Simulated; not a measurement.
# Ti2Re2, r2SCAN: a self-consistent calculation at fixed positions

Program: an electronic-structure code (development build), plane waves with its own PAW datasets. The system is an isolated atom, molecule or cluster in a periodic box.

## Input

Lengths are in Å, energies in eV and positions fractional. Keys for the starting density, mixing and convergence are left out.

```yaml
crystal:
  lattice:
    - [14.338388, 0.0, 0.0]
    - [0.0, 13.011128, 0.0]
    - [0.0, 0.0, 13.452259]
  atoms:
    - { symbol: Ti, position: [0.523678815, 0.596624204, 0.478643309], spin: 1 }
    - { symbol: Re, position: [0.538720451, 0.448419674, 0.609851836], spin: 2 }
    - { symbol: Ti, position: [0.63396345, 0.403375796, 0.44439203], spin: 1 }
    - { symbol: Re, position: [0.36603655, 0.554250772, 0.390148164], spin: 2 }
kpoints:
  mp_grid: { grid: [1, 1, 1], shift: [0.0, 0.0, 0.0] }
magnetization:
  spin_polarized: true
scf:
  occupations: { method: methfessel_paxton, width: 0.1081 }
hamiltonian:
  pseudopotentials: { kind: paw }
  xc: r2scan
basis:
  ecutwfc: 500
```

## Result

- Free energy: -26752.7475 eV per cell, -6688.1869 eV per atom (its zero depends on the PAW datasets)
- Energy extrapolated to zero smearing: -26752.7475 eV per cell
- Valence electrons: 54
- k-points at the start of the run: 1
- Spin: collinear
- Total spin moment of the cell: about 2.0 μB

Electrons near each atom are the smooth valence density's integral over a sphere (radii in Å: Ti 1.40, Re 1.40). The spheres may overlap, only waves up to 11 Å⁻¹ are summed, and the values aren't ionic charges. The spin moments are the program's own, from other spheres that don't overlap.

| Atom | Electrons | Spin moment, μB |
|---|---|---|
| Ti 1 | 10.73 | -1.63 |
| Re 2 | 13.28 | 2.55 |
| Ti 3 | 10.62 | -1.94 |
| Re 4 | 13.16 | 3.01 |

Long-wave Fourier components of the smooth valence density, as its integral over the cell times exp(-iG·r), in electrons:

| h k l | d, Å | Re | Im |
|---|---|---|---|
| 1 0 0 | 14.338 | -43.2 | 2.85 |
| 0 0 1 | 13.452 | -44.8 | -5.40 |
| 0 1 0 | 13.011 | -46.5 | 0.33 |
| 1 0 1 | 9.810 | 30.1 | -2.57 |
| 1 0 -1 | 9.810 | 41.9 | -5.27 |
| 1 1 0 | 9.635 | 45.6 | -2.43 |
| 1 -1 0 | 9.635 | 28.9 | -0.76 |
| 0 1 1 | 9.352 | 42.9 | 3.75 |
| 0 1 -1 | 9.352 | 33.8 | -4.78 |
| 1 1 1 | 7.833 | -36.0 | 0.26 |
| 1 1 -1 | 7.833 | -39.3 | 7.47 |
| 1 -1 1 | 7.833 | -14.3 | 3.58 |
| 1 -1 -1 | 7.833 | -33.7 | -0.72 |
| 2 0 0 | 7.169 | 19.6 | -6.63 |

This state isn't known to be the ground state.
